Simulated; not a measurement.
# HfC4H12, r2SCAN: a self-consistent calculation at fixed positions

Program: an electronic-structure code (development build), plane waves with its own PAW datasets. The system is an isolated atom, molecule or cluster in a periodic box.

## Input

Lengths are in Å, energies in eV and positions fractional. Keys for the starting density, mixing and convergence are left out.

```yaml
crystal:
  lattice:
    - [15.564283, 0.0, 0.0]
    - [0.0, 15.564283, 0.0]
    - [0.0, 0.0, 15.564283]
  atoms:
    - { symbol: Hf, position: [0.5, 0.5, 0.5] }
    - { symbol: C, position: [0.58847512, 0.58847512, 0.58847512] }
    - { symbol: H, position: [0.574829148, 0.574829148, 0.655795806] }
    - { symbol: H, position: [0.655795806, 0.574829148, 0.574829148] }
    - { symbol: H, position: [0.574829148, 0.655795806, 0.574829148] }
    - { symbol: C, position: [0.58847512, 0.41152488, 0.41152488] }
    - { symbol: H, position: [0.62880692, 0.37119308, 0.452159738] }
    - { symbol: H, position: [0.547840262, 0.37119308, 0.37119308] }
    - { symbol: H, position: [0.62880692, 0.452159738, 0.37119308] }
    - { symbol: C, position: [0.41152488, 0.58847512, 0.41152488] }
    - { symbol: H, position: [0.37119308, 0.62880692, 0.452159738] }
    - { symbol: H, position: [0.452159738, 0.62880692, 0.37119308] }
    - { symbol: H, position: [0.37119308, 0.547840262, 0.37119308] }
    - { symbol: C, position: [0.41152488, 0.41152488, 0.58847512] }
    - { symbol: H, position: [0.425170852, 0.425170852, 0.655795806] }
    - { symbol: H, position: [0.344204194, 0.425170852, 0.574829148] }
    - { symbol: H, position: [0.425170852, 0.344204194, 0.574829148] }
kpoints:
  mp_grid: { grid: [1, 1, 1], shift: [0.0, 0.0, 0.0] }
magnetization:
  spin_polarized: false
scf:
  occupations: { method: gaussian, width: 0.102 }
  lower_state_search: "off"
hamiltonian:
  pseudopotentials: { kind: paw }
  xc: r2scan
basis:
  ecutwfc: 500
```

## Result

- Free energy: -16932.1886 eV per cell, -996.0111 eV per atom (its zero depends on the PAW datasets)
- Energy extrapolated to zero smearing: -16932.1886 eV per cell
- Valence electrons: 54
- k-points at the start of the run: 1
- Spin: not polarised

Electrons near each atom are the smooth valence density's integral over a sphere (radii in Å: Hf 1.40, C 1.06, H 0.66). The spheres may overlap, only waves up to 11 Å⁻¹ are summed, and the values aren't ionic charges.

| Atom | Electrons |
|---|---|
| Hf 1 | 23.73 |
| C 2 | 4.40 |
| H 3 | 0.87 |
| H 4 | 0.87 |
| H 5 | 0.87 |
| C 6 | 4.40 |
| H 7 | 0.87 |
| H 8 | 0.87 |
| H 9 | 0.87 |
| C 10 | 4.40 |
| H 11 | 0.87 |
| H 12 | 0.87 |
| H 13 | 0.87 |
| C 14 | 4.40 |
| H 15 | 0.87 |
| H 16 | 0.87 |
| H 17 | 0.87 |

Long-wave Fourier components of the smooth valence density, as its integral over the cell times exp(-iG·r), in electrons:

| h k l | d, Å | Re | Im |
|---|---|---|---|
| 0 0 1 | 15.564 | -48.0 | -0.01 |
| 0 1 0 | 15.564 | -48.0 | 0.00 |
| 1 0 0 | 15.564 | -48.0 | 0.00 |
| 0 1 1 | 11.006 | 43.0 | 0.00 |
| 0 1 -1 | 11.006 | 43.0 | 0.00 |
| 1 0 1 | 11.006 | 43.0 | 0.00 |
| 1 0 -1 | 11.006 | 43.0 | 0.00 |
| 1 1 0 | 11.006 | 43.0 | 0.00 |
| 1 -1 0 | 11.006 | 43.0 | 0.00 |
| 1 1 1 | 8.986 | -39.0 | -4.16 |
| 1 1 -1 | 8.986 | -39.0 | 4.16 |
| 1 -1 1 | 8.986 | -38.9 | 4.21 |
| 1 -1 -1 | 8.986 | -38.9 | -4.21 |
| 0 0 2 | 7.782 | 33.5 | 0.04 |

This state isn't known to be the ground state.
